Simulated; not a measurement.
# DyBrBi2S4, r2SCAN: a self-consistent calculation at fixed positions

Program: an electronic-structure code (development build), plane waves with its own PAW datasets. The cell is a known structure type with other elements put in, at an estimated volume. It was generated, and needn't be a real material.

## Input

Lengths are in Å, energies in eV and positions fractional. Keys for the starting density, mixing and convergence are left out.

```yaml
crystal:
  lattice:
    - [4.233121, 0.0, 0.0]
    - [0.0, 4.233121, 0.0]
    - [0.0, 0.0, 9.995886]
  atoms:
    - { symbol: Dy, position: [0.0, 0.0, 0.0] }
    - { symbol: Br, position: [0.0, 0.0, 0.5] }
    - { symbol: Bi, position: [0.5, 0.5, 0.7277] }
    - { symbol: Bi, position: [0.5, 0.5, 0.2723] }
    - { symbol: S, position: [0.5, 0.0, 0.85] }
    - { symbol: S, position: [0.0, 0.5, 0.85] }
    - { symbol: S, position: [0.5, 0.0, 0.15] }
    - { symbol: S, position: [0.0, 0.5, 0.15] }
kpoints:
  mp_grid: { grid: [4, 4, 2], shift: [0.0, 0.0, 0.5] }
magnetization:
  spin_polarized: false
scf:
  occupations: { method: fermi_dirac, width: 0.0437 }
  lower_state_search: standard
hamiltonian:
  pseudopotentials: { kind: paw }
  xc: r2scan
basis:
  ecutwfc: 500
```

## Result

- Free energy: -41855.2481 eV per cell, -5231.9060 eV per atom (its zero depends on the PAW datasets)
- Energy extrapolated to zero smearing: -41855.2135 eV per cell
- Valence electrons: 81
- k-points at the start of the run: 16 (the crystal's symmetry wasn't imposed)
- Spin: not polarised

Electrons near each atom are the smooth valence density's integral over a sphere (radii in Å: Dy 1.40, Br 1.40, Bi 1.40, S 1.32). The spheres may overlap, only waves up to 11 Å⁻¹ are summed, and the values aren't ionic charges.

| Atom | Electrons |
|---|---|
| Dy 1 | 18.24 |
| Br 2 | 6.03 |
| Bi 3 | 12.97 |
| Bi 4 | 12.97 |
| S 5 | 5.74 |
| S 6 | 5.75 |
| S 7 | 5.74 |
| S 8 | 5.75 |

Long-wave Fourier components of the smooth valence density, as its integral over the cell times exp(-iG·r), in electrons:

| h k l | d, Å | Re | Im |
|---|---|---|---|
| 0 0 1 | 9.996 | 21.6 | 0.00 |
| 0 0 2 | 4.998 | -5.83 | 0.00 |
| 0 1 0 | 4.233 | -0.72 | 0.00 |
| 1 0 0 | 4.233 | -0.70 | 0.00 |
| 0 1 1 | 3.898 | 13.4 | 0.00 |
| 0 1 -1 | 3.898 | 13.4 | 0.00 |
| 1 0 1 | 3.898 | 13.4 | 0.00 |
| 1 0 -1 | 3.898 | 13.4 | 0.00 |
| 0 0 3 | 3.332 | 5.11 | 0.00 |
| 0 1 2 | 3.230 | 32.8 | 0.00 |
| 0 1 -2 | 3.230 | 32.8 | 0.00 |
| 1 0 2 | 3.230 | 32.8 | 0.00 |
| 1 0 -2 | 3.230 | 32.8 | 0.00 |
| 1 1 0 | 2.993 | 20.3 | 0.00 |

This state isn't known to be the ground state.
